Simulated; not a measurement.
# Tm4Se4, r2SCAN: a self-consistent calculation at fixed positions

Program: an electronic-structure code (development build), plane waves with its own PAW datasets. The cell is disordered. It was generated, and needn't be a real material.

## Input

Lengths are in Å, energies in eV and positions fractional. Keys for the starting density, mixing and convergence are left out.

```yaml
crystal:
  lattice:
    - [5.547364, 0.950317, 0.546005]
    - [-0.301676, 5.886275, 1.210902]
    - [-0.256063, -0.353588, 5.544696]
  atoms:
    - { symbol: Tm, position: [0.030622, 0.809786, 0.035261] }
    - { symbol: Tm, position: [0.037077, 0.073516, 0.501322] }
    - { symbol: Tm, position: [0.490569, 0.01562, 0.139385] }
    - { symbol: Tm, position: [0.668482, 0.472912, 0.220814] }
    - { symbol: Se, position: [0.434816, 0.720589, 0.57413] }
    - { symbol: Se, position: [0.065946, 0.557242, 0.525655] }
    - { symbol: Se, position: [0.062918, 0.304252, 0.908418] }
    - { symbol: Se, position: [0.605885, 0.272433, 0.701296] }
kpoints:
  mp_grid: { grid: [3, 3, 3], shift: [0.0, 0.5, 0.0] }
magnetization:
  spin_polarized: false
scf:
  occupations: { method: fermi_dirac }
  lower_state_search: standard
hamiltonian:
  pseudopotentials: { kind: paw }
  xc: r2scan
basis:
  ecutwfc: 500
```

## Result

- Free energy: -73605.1708 eV per cell, -9200.6464 eV per atom (its zero depends on the PAW datasets)
- Energy extrapolated to zero smearing: -73604.6143 eV per cell
- Valence electrons: 156
- k-points at the start of the run: 14
- Spin: not polarised

Electrons near each atom are the smooth valence density's integral over a sphere (radii in Å: Tm 1.40, Se 1.40). The spheres may overlap, only waves up to 11 Å⁻¹ are summed, and the values aren't ionic charges.

| Atom | Electrons |
|---|---|
| Tm 1 | 21.01 |
| Tm 2 | 21.02 |
| Tm 3 | 21.05 |
| Tm 4 | 21.02 |
| Se 5 | 15.16 |
| Se 6 | 15.23 |
| Se 7 | 15.22 |
| Se 8 | 15.17 |

Long-wave Fourier components of the smooth valence density, as the integral over the cell of the density times exp(-iG·r), in electrons:

| h k l | d, Å | Re | Im |
|---|---|---|---|
| 0 1 0 | 5.906 | 3.18 | -4.21 |
| 1 0 0 | 5.602 | 11.2 | -0.04 |
| 0 0 1 | 5.505 | -2.93 | -9.67 |
| 1 1 0 | 4.358 | 16.1 | -12.4 |
| 0 1 1 | 4.333 | 21.7 | -3.78 |
| 1 0 1 | 3.970 | 10.6 | 18.2 |
| 1 0 -1 | 3.884 | -13.7 | -6.06 |
| 1 -1 0 | 3.823 | -11.8 | -18.5 |
| 0 1 -1 | 3.778 | -2.31 | 5.41 |
| 1 1 1 | 3.632 | -29.9 | 20.2 |
| 1 -1 -1 | 3.254 | 16.1 | -20.4 |
| 1 1 -1 | 3.236 | -10.3 | 7.39 |
| 1 -1 1 | 3.037 | -28.4 | -22.6 |
| 0 2 0 | 2.953 | 7.21 | -0.83 |

This state isn't known to be the ground state. Spin polarisation was switched off, and a magnetic state may lie much lower.
